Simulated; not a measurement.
# In2Br6H, PBE: a self-consistent calculation at fixed positions

Program: an electronic-structure code (development build), plane waves with its own PAW datasets. The cell is a known structure type with other elements put in, at an estimated volume. It was generated, and needn't be a real material.

## Input

Lengths are in Å, energies in eV and positions fractional. Keys for the starting density, mixing and convergence are left out.

```yaml
crystal:
  lattice:
    - [0.0, 4.954617, 4.954617]
    - [4.954617, 0.0, 4.954617]
    - [4.954617, 4.954617, 0.0]
  atoms:
    - { symbol: In, position: [0.25, 0.25, 0.25] }
    - { symbol: In, position: [0.75, 0.75, 0.75] }
    - { symbol: Br, position: [0.75979, 0.24021, 0.24021] }
    - { symbol: Br, position: [0.24021, 0.75979, 0.24021] }
    - { symbol: Br, position: [0.24021, 0.75979, 0.75979] }
    - { symbol: Br, position: [0.75979, 0.24021, 0.75979] }
    - { symbol: Br, position: [0.24021, 0.24021, 0.75979] }
    - { symbol: Br, position: [0.75979, 0.75979, 0.24021] }
    - { symbol: H, position: [0.0, 0.0, 0.0] }
kpoints:
  mp_grid: { grid: [3, 3, 3], shift: [0.0, 0.0, 0.0] }
magnetization:
  spin_polarized: false
scf:
  occupations: { method: methfessel_paxton, width: 0.0615 }
  lower_state_search: "off"
hamiltonian:
  pseudopotentials: { kind: paw }
  xc: pbe
basis:
  ecutwfc: 420
```

## Result

- Free energy: -27909.5075 eV per cell, -3101.0564 eV per atom (its zero depends on the PAW datasets)
- Energy extrapolated to zero smearing: -27909.5033 eV per cell
- Valence electrons: 69
- k-points at the start of the run: 4
- Spin: not polarised

Electrons near each atom are the smooth valence density's integral over a sphere (radii in Å: In 1.40, Br 1.40, H 0.66). The spheres may overlap, only waves up to 11 Å⁻¹ are summed, and the values aren't ionic charges.

| Atom | Electrons |
|---|---|
| In 1 | 11.14 |
| In 2 | 11.14 |
| Br 3 | 5.89 |
| Br 4 | 5.89 |
| Br 5 | 5.89 |
| Br 6 | 5.89 |
| Br 7 | 5.89 |
| Br 8 | 5.89 |
| H 9 | 0.37 |

Long-wave Fourier components of the smooth valence density, as its integral over the cell times exp(-iG·r), in electrons:

| h k l | d, Å | Re | Im |
|---|---|---|---|
| 0 0 1 | 5.721 | 2.80 | 0.00 |
| 0 1 0 | 5.721 | 2.80 | 0.00 |
| 1 0 0 | 5.721 | 2.80 | 0.00 |
| 1 1 1 | 5.721 | 2.80 | 0.00 |
| 0 1 1 | 4.955 | -9.43 | 0.00 |
| 1 0 1 | 4.955 | -9.43 | 0.00 |
| 1 1 0 | 4.955 | -9.43 | 0.00 |
| 1 2 1 | 3.503 | 10.3 | 0.00 |
| 2 1 1 | 3.503 | 10.3 | 0.00 |
| 0 1 -1 | 3.503 | 10.3 | 0.00 |
| 1 0 -1 | 3.503 | 10.3 | 0.00 |
| 1 1 2 | 3.503 | 10.3 | 0.00 |
| 1 -1 0 | 3.503 | 10.3 | 0.00 |
| 1 1 -1 | 2.988 | 0.15 | 0.00 |

This state isn't known to be the ground state.
